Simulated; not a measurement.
# F12Bi2Hg, r2SCAN: a self-consistent calculation at fixed positions

Program: an electronic-structure code (development build), plane waves with its own PAW datasets. The cell is a known structure type with other elements put in, then strained and with its atoms displaced. It was generated, and needn't be a real material.

## Input

Lengths are in Å, energies in eV and positions fractional. Keys for the starting density, mixing and convergence are left out.

```yaml
crystal:
  lattice:
    - [5.30168, -0.001557, 0.019322]
    - [2.386918, 5.181393, 0.040233]
    - [0.20079, 2.401605, 8.872999]
  atoms:
    - { symbol: F, position: [0.290074, 0.241857, 0.242665] }
    - { symbol: F, position: [0.693513, 0.78835, 0.777477] }
    - { symbol: F, position: [0.205921, 0.747361, 0.256115] }
    - { symbol: F, position: [0.848173, 0.194885, 0.740652] }
    - { symbol: F, position: [0.71608, 0.783913, 0.135551] }
    - { symbol: F, position: [0.331304, 0.277585, 0.872075] }
    - { symbol: F, position: [0.681445, 0.248282, 0.393442] }
    - { symbol: F, position: [0.300717, 0.73437, 0.635809] }
    - { symbol: Bi, position: [0.758532, 0.012893, 0.206137] }
    - { symbol: Bi, position: [0.240719, 0.978289, 0.760313] }
    - { symbol: F, position: [0.659345, 0.797367, 0.392326] }
    - { symbol: F, position: [0.330355, 0.306609, 0.577801] }
    - { symbol: F, position: [0.771276, 0.238307, 0.045199] }
    - { symbol: F, position: [0.192761, 0.745146, 0.962396] }
    - { symbol: Hg, position: [0.509739, 0.525989, 0.486436] }
kpoints:
  mp_grid: { grid: [4, 4, 2], shift: [0.5, 0.5, 0.0] }
magnetization:
  spin_polarized: false
scf:
  occupations: { method: methfessel_paxton, width: 0.0352 }
  lower_state_search: "off"
hamiltonian:
  pseudopotentials: { kind: paw }
  xc: r2scan
basis:
  ecutwfc: 500
```

## Result

- Free energy: -48352.3437 eV per cell, -3223.4896 eV per atom (its zero depends on the PAW datasets)
- Energy extrapolated to zero smearing: -48352.3437 eV per cell
- Valence electrons: 134
- k-points at the start of the run: 16
- Spin: not polarised

Electrons near each atom are the smooth valence density's integral over a sphere (radii in Å: F 0.96, Bi 1.40, Hg 1.40). The spheres may overlap, only waves up to 11 Å⁻¹ are summed, and the values aren't ionic charges.

| Atom | Electrons |
|---|---|
| F 1 | 6.61 |
| F 2 | 6.61 |
| F 3 | 6.65 |
| F 4 | 6.73 |
| F 5 | 6.95 |
| F 6 | 6.56 |
| F 7 | 6.78 |
| F 8 | 6.81 |
| Bi 9 | 14.09 |
| Bi 10 | 12.93 |
| F 11 | 6.79 |
| F 12 | 6.77 |
| F 13 | 6.88 |
| F 14 | 6.64 |
| Hg 15 | 19.08 |

Long-wave Fourier components of the smooth valence density, as its integral over the cell times exp(-iG·r), in electrons:

| h k l | d, Å | Re | Im |
|---|---|---|---|
| 0 0 1 | 8.857 | -11.8 | -1.90 |
| 0 1 0 | 4.994 | 9.37 | 3.40 |
| 0 1 1 | 4.953 | 22.6 | -0.22 |
| 1 0 0 | 4.796 | -25.9 | 0.18 |
| 1 1 0 | 4.563 | 20.7 | 7.86 |
| 0 0 2 | 4.429 | -13.3 | 0.41 |
| 1 0 -1 | 4.389 | 0.93 | -0.21 |
| 1 1 1 | 4.343 | 8.33 | 9.18 |
| 1 0 1 | 4.064 | 44.5 | 4.80 |
| 0 1 -1 | 3.925 | 17.3 | -0.77 |
| 0 1 2 | 3.865 | -33.2 | -6.93 |
| 1 1 -1 | 3.820 | -30.9 | 2.69 |
| 1 1 2 | 3.461 | 21.1 | -0.18 |
| 1 0 -2 | 3.413 | -16.4 | 8.73 |

This state isn't known to be the ground state.
